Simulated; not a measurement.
# Ba2Ge12, r2SCAN: a self-consistent calculation at fixed positions

Program: an electronic-structure code (development build), plane waves with its own PAW datasets. The cell is a known structure type with other elements put in, at an estimated volume. It was generated, and needn't be a real material.

## Input

Lengths are in Å, energies in eV and positions fractional. Keys for the starting density, mixing and convergence are left out.

```yaml
crystal:
  lattice:
    - [4.639886, 0.0, 0.0]
    - [2.319943, -5.370277, 0.0]
    - [0.0, 0.0, -12.393402]
  atoms:
    - { symbol: Ba, position: [0.27449, 0.45102, 0.75] }
    - { symbol: Ba, position: [0.72551, 0.54898, 0.25] }
    - { symbol: Ge, position: [0.24696, 0.50608, 0.46261] }
    - { symbol: Ge, position: [0.75304, 0.49392, 0.96261] }
    - { symbol: Ge, position: [0.75304, 0.49392, 0.53739] }
    - { symbol: Ge, position: [0.24696, 0.50608, 0.03739] }
    - { symbol: Ge, position: [0.55896, 0.88208, 0.64682] }
    - { symbol: Ge, position: [0.44104, 0.11792, 0.14682] }
    - { symbol: Ge, position: [0.44104, 0.11792, 0.35318] }
    - { symbol: Ge, position: [0.55896, 0.88208, 0.85318] }
    - { symbol: Ge, position: [0.02354, 0.95292, 0.40181] }
    - { symbol: Ge, position: [0.97646, 0.04708, 0.90181] }
    - { symbol: Ge, position: [0.97646, 0.04708, 0.59819] }
    - { symbol: Ge, position: [0.02354, 0.95292, 0.09819] }
kpoints:
  mp_grid: { grid: [4, 4, 2], shift: [0.0, 0.0, 0.0] }
magnetization:
  spin_polarized: false
scf:
  occupations: { method: gaussian, width: 0.0135 }
  lower_state_search: "off"
hamiltonian:
  pseudopotentials: { kind: paw }
  xc: r2scan
basis:
  ecutwfc: 500
```

## Result

- Free energy: -63566.0160 eV per cell, -4540.4297 eV per atom (its zero depends on the PAW datasets)
- Energy extrapolated to zero smearing: -63566.0155 eV per cell
- Valence electrons: 188
- k-points at the start of the run: 14
- Spin: not polarised

Electrons near each atom are the smooth valence density's integral over a sphere (radii in Å: Ba 1.40, Ge 1.40). The spheres may overlap, only waves up to 11 Å⁻¹ are summed, and the values aren't ionic charges.

| Atom | Electrons |
|---|---|
| Ba 1 | 7.35 |
| Ba 2 | 7.35 |
| Ge 3 | 13.14 |
| Ge 4 | 13.14 |
| Ge 5 | 13.14 |
| Ge 6 | 13.14 |
| Ge 7 | 13.10 |
| Ge 8 | 13.10 |
| Ge 9 | 13.10 |
| Ge 10 | 13.10 |
| Ge 11 | 13.08 |
| Ge 12 | 13.08 |
| Ge 13 | 13.08 |
| Ge 14 | 13.08 |

Long-wave Fourier components of the smooth valence density, as its integral over the cell times exp(-iG·r), in electrons:

| h k l | d, Å | Re | Im |
|---|---|---|---|
| 0 0 2 | 6.197 | 33.2 | 0.00 |
| 0 1 0 | 5.370 | 21.2 | 0.00 |
| 0 1 1 | 4.928 | -13.4 | 0.00 |
| 0 1 -1 | 4.928 | 13.4 | 0.00 |
| 1 0 0 | 4.259 | 1.70 | 0.00 |
| 1 1 0 | 4.259 | 1.70 | 0.00 |
| 0 1 2 | 4.058 | -24.8 | 0.00 |
| 0 1 -2 | 4.058 | -24.8 | 0.00 |
| 1 0 1 | 4.028 | -16.8 | 0.00 |
| 1 0 -1 | 4.028 | 16.8 | 0.00 |
| 1 1 1 | 4.028 | 16.8 | 0.00 |
| 1 1 -1 | 4.028 | -16.8 | 0.00 |
| 1 0 2 | 3.510 | 26.4 | 0.00 |
| 1 0 -2 | 3.510 | 26.4 | 0.00 |

This state isn't known to be the ground state.
